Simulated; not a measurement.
# K2As2Sn2, PBEsol: a self-consistent calculation at fixed positions

Program: an electronic-structure code (development build), plane waves with its own PAW datasets. The cell is strained, with displaced atoms. It was generated, and needn't be a real material.

## Input

Lengths are in Å, energies in eV and positions fractional. Keys for the starting density, mixing and convergence are left out.

```yaml
crystal:
  lattice:
    - [4.035222, 0.081163, -0.120811]
    - [-1.947322, 3.581226, 0.068182]
    - [-0.378196, 0.028111, 12.84755]
  atoms:
    - { symbol: K, position: [0.343096, 0.642907, 0.98348] }
    - { symbol: K, position: [0.61879, 0.317049, 0.495728] }
    - { symbol: As, position: [0.344938, 0.611153, 0.66021] }
    - { symbol: As, position: [0.771345, 0.35048, 0.164791] }
    - { symbol: Sn, position: [0.002206, 0.017981, 0.265644] }
    - { symbol: Sn, position: [0.960886, 0.945917, 0.779002] }
kpoints:
  mp_grid: { grid: [5, 5, 2], shift: [0.0, 0.0, 0.5] }
magnetization:
  spin_polarized: false
scf:
  occupations: { method: fermi_dirac, width: 0.0931 }
  lower_state_search: "off"
hamiltonian:
  pseudopotentials: { kind: paw }
  xc: pbesol
basis:
  ecutwfc: 420
```

## Result

- Free energy: -24558.6321 eV per cell, -4093.1053 eV per atom (its zero depends on the PAW datasets)
- Energy extrapolated to zero smearing: -24558.6247 eV per cell
- Valence electrons: 76
- k-points at the start of the run: 25
- Spin: not polarised

Electrons near each atom are the smooth valence density's integral over a sphere (radii in Å: K 1.40, As 1.40, Sn 1.40). The spheres may overlap, only waves up to 11 Å⁻¹ are summed, and the values aren't ionic charges.

| Atom | Electrons |
|---|---|
| K 1 | 7.86 |
| K 2 | 7.86 |
| As 3 | 14.00 |
| As 4 | 14.21 |
| Sn 5 | 12.34 |
| Sn 6 | 12.18 |

Long-wave Fourier components of the smooth valence density, as the integral over the cell of the density times exp(-iG·r), in electrons:

| h k l | d, Å | Re | Im |
|---|---|---|---|
| 0 0 1 | 12.830 | 0.72 | 0.28 |
| 0 0 2 | 6.415 | -20.6 | -15.6 |
| 0 0 3 | 4.277 | -2.69 | 3.52 |
| 0 1 0 | 3.620 | -3.08 | -0.55 |
| 1 0 0 | 3.580 | 6.19 | 2.99 |
| 1 0 -1 | 3.494 | -9.63 | 9.49 |
| 0 1 1 | 3.489 | -17.7 | -0.51 |
| 0 1 -1 | 3.478 | 19.0 | 4.31 |
| 1 -1 0 | 3.462 | 3.79 | 5.61 |
| 1 0 1 | 3.405 | 21.0 | -4.66 |
| 1 -1 -1 | 3.389 | 9.14 | -5.20 |
| 1 -1 1 | 3.298 | -15.9 | 8.80 |
| 0 0 4 | 3.208 | 11.9 | 10.5 |
| 1 0 -2 | 3.195 | -22.4 | -11.9 |

This state isn't known to be the ground state.
